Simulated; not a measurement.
# ScB12, r2SCAN: a self-consistent calculation at fixed positions

Program: an electronic-structure code (development build), plane waves with its own PAW datasets. The cell is disordered. It was generated, and needn't be a real material.

## Input

Lengths are in Å, energies in eV and positions fractional. Keys for the starting density, mixing and convergence are left out.

```yaml
crystal:
  lattice:
    - [4.698795, 0.187038, -0.822082]
    - [-0.275508, 4.058707, -1.168063]
    - [-0.884468, 1.27385, 5.301933]
  atoms:
    - { symbol: Sc, position: [0.314464, 0.559869, 0.034451] }
    - { symbol: B, position: [0.118709, 0.145616, 0.244294] }
    - { symbol: B, position: [0.988802, 0.483431, 0.419534] }
    - { symbol: B, position: [0.79849, 0.407663, 0.818067] }
    - { symbol: B, position: [0.964003, 0.998344, 0.897725] }
    - { symbol: B, position: [0.709148, 0.170097, 0.069598] }
    - { symbol: B, position: [0.588875, 0.79944, 0.773457] }
    - { symbol: B, position: [0.625022, 0.559125, 0.485065] }
    - { symbol: B, position: [0.883564, 0.115403, 0.555352] }
    - { symbol: B, position: [0.363173, 0.337198, 0.629432] }
    - { symbol: B, position: [0.276687, 0.800195, 0.458413] }
    - { symbol: B, position: [0.832714, 0.744253, 0.134468] }
    - { symbol: B, position: [0.51917, 0.032512, 0.300733] }
kpoints:
  mp_grid: { grid: [4, 4, 4], shift: [0.0, 0.5, 0.5] }
magnetization:
  spin_polarized: false
scf:
  occupations: { method: fermi_dirac, width: 0.0172 }
  lower_state_search: "off"
hamiltonian:
  pseudopotentials: { kind: paw }
  xc: r2scan
basis:
  ecutwfc: 500
```

## Result

- Free energy: -4006.8739 eV per cell, -308.2211 eV per atom (its zero depends on the PAW datasets)
- Energy extrapolated to zero smearing: -4006.8722 eV per cell
- Valence electrons: 47
- k-points at the start of the run: 32
- Spin: not polarised

Electrons near each atom are the smooth valence density's integral over a sphere (radii in Å: Sc 1.40, B 1.15). The spheres may overlap, only waves up to 11 Å⁻¹ are summed, and the values aren't ionic charges.

| Atom | Electrons |
|---|---|
| Sc 1 | 9.92 |
| B 2 | 3.13 |
| B 3 | 3.15 |
| B 4 | 3.09 |
| B 5 | 3.16 |
| B 6 | 3.08 |
| B 7 | 3.04 |
| B 8 | 3.05 |
| B 9 | 2.82 |
| B 10 | 2.71 |
| B 11 | 3.03 |
| B 12 | 2.91 |
| B 13 | 2.95 |

Long-wave Fourier components of the smooth valence density, as its integral over the cell times exp(-iG·r), in electrons:

| h k l | d, Å | Re | Im |
|---|---|---|---|
| 0 0 1 | 5.243 | 4.58 | -2.77 |
| 1 0 0 | 4.532 | -2.01 | -2.01 |
| 0 1 0 | 4.230 | -5.27 | 1.44 |
| 1 0 -1 | 4.128 | 2.03 | -2.53 |
| 0 1 -1 | 3.338 | -3.93 | 2.57 |
| 0 1 1 | 3.248 | -3.05 | 1.73 |
| 1 1 0 | 3.110 | 5.03 | 2.49 |
| 1 -1 0 | 3.075 | 0.65 | 7.39 |
| 1 1 -1 | 3.003 | 2.99 | 4.73 |
| 1 0 1 | 2.996 | -3.60 | -3.19 |
| 1 -1 -1 | 2.908 | 1.06 | 3.85 |
| 1 0 -2 | 2.659 | 0.91 | -6.01 |
| 0 0 2 | 2.622 | 5.52 | -1.52 |
| 1 -1 1 | 2.455 | 1.16 | 5.87 |

This state isn't known to be the ground state.
